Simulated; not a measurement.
# As2Ag2Ca, a composed functional: a self-consistent calculation at fixed positions

Program: an electronic-structure code (development build), plane waves with its own PAW datasets. The cell is a known structure type with other elements put in, at an estimated volume. It was generated, and needn't be a real material.

## Input

Lengths are in Å, energies in eV and positions fractional. Keys for the starting density, mixing and convergence are left out.

```yaml
crystal:
  lattice:
    - [4.317809, 0.0, 0.0]
    - [-2.158905, 3.739335, 0.0]
    - [0.0, 0.0, 7.064255]
  atoms:
    - { symbol: As, position: [0.3333, 0.6667, 0.2382] }
    - { symbol: As, position: [0.6667, 0.3333, 0.7618] }
    - { symbol: Ag, position: [0.3333, 0.6667, 0.6331] }
    - { symbol: Ag, position: [0.6667, 0.3333, 0.3669] }
    - { symbol: Ca, position: [0.0, 0.0, 0.0] }
kpoints:
  mp_grid: { grid: [5, 5, 3], shift: [0.0, 0.0, 0.0] }
magnetization:
  spin_polarized: false
scf:
  occupations: { method: fermi_dirac, width: 0.1458 }
  lower_state_search: "off"
hamiltonian:
  pseudopotentials: { kind: paw }
  xc: { exchange: slater, correlation: pbe }
basis:
  ecutwfc: 420
```

## Result

- Free energy: -26036.3415 eV per cell, -5207.2683 eV per atom (its zero depends on the PAW datasets)
- Energy extrapolated to zero smearing: -26036.2273 eV per cell
- Valence electrons: 78
- k-points at the start of the run: 24
- Spin: not polarised

Electrons near each atom are the smooth valence density's integral over a sphere (radii in Å: As 1.40, Ag 1.40, Ca 1.40). The spheres may overlap, only waves up to 11 Å⁻¹ are summed, and the values aren't ionic charges.

| Atom | Electrons |
|---|---|
| As 1 | 13.97 |
| As 2 | 13.97 |
| Ag 3 | 18.03 |
| Ag 4 | 18.03 |
| Ca 5 | 8.45 |

Long-wave Fourier components of the smooth valence density, as its integral over the cell times exp(-iG·r), in electrons:

| h k l | d, Å | Re | Im |
|---|---|---|---|
| 0 0 1 | 7.064 | -12.7 | 0.00 |
| 1 0 0 | 3.739 | -19.2 | 0.00 |
| 0 1 0 | 3.739 | -19.2 | 0.00 |
| 1 -1 0 | 3.739 | -19.2 | 0.00 |
| 0 0 2 | 3.532 | -18.3 | 0.00 |
| 0 1 1 | 3.305 | 15.2 | 0.00 |
| 0 1 -1 | 3.305 | 13.0 | 0.00 |
| 1 0 1 | 3.305 | 13.0 | 0.00 |
| 1 0 -1 | 3.305 | 15.2 | 0.00 |
| 1 -1 1 | 3.305 | 15.2 | 0.00 |
| 1 -1 -1 | 3.305 | 13.0 | 0.00 |
| 0 1 2 | 2.568 | 36.1 | 0.00 |
| 0 1 -2 | 2.568 | -6.51 | 0.00 |
| 1 0 2 | 2.568 | -6.51 | 0.00 |

This state isn't known to be the ground state.
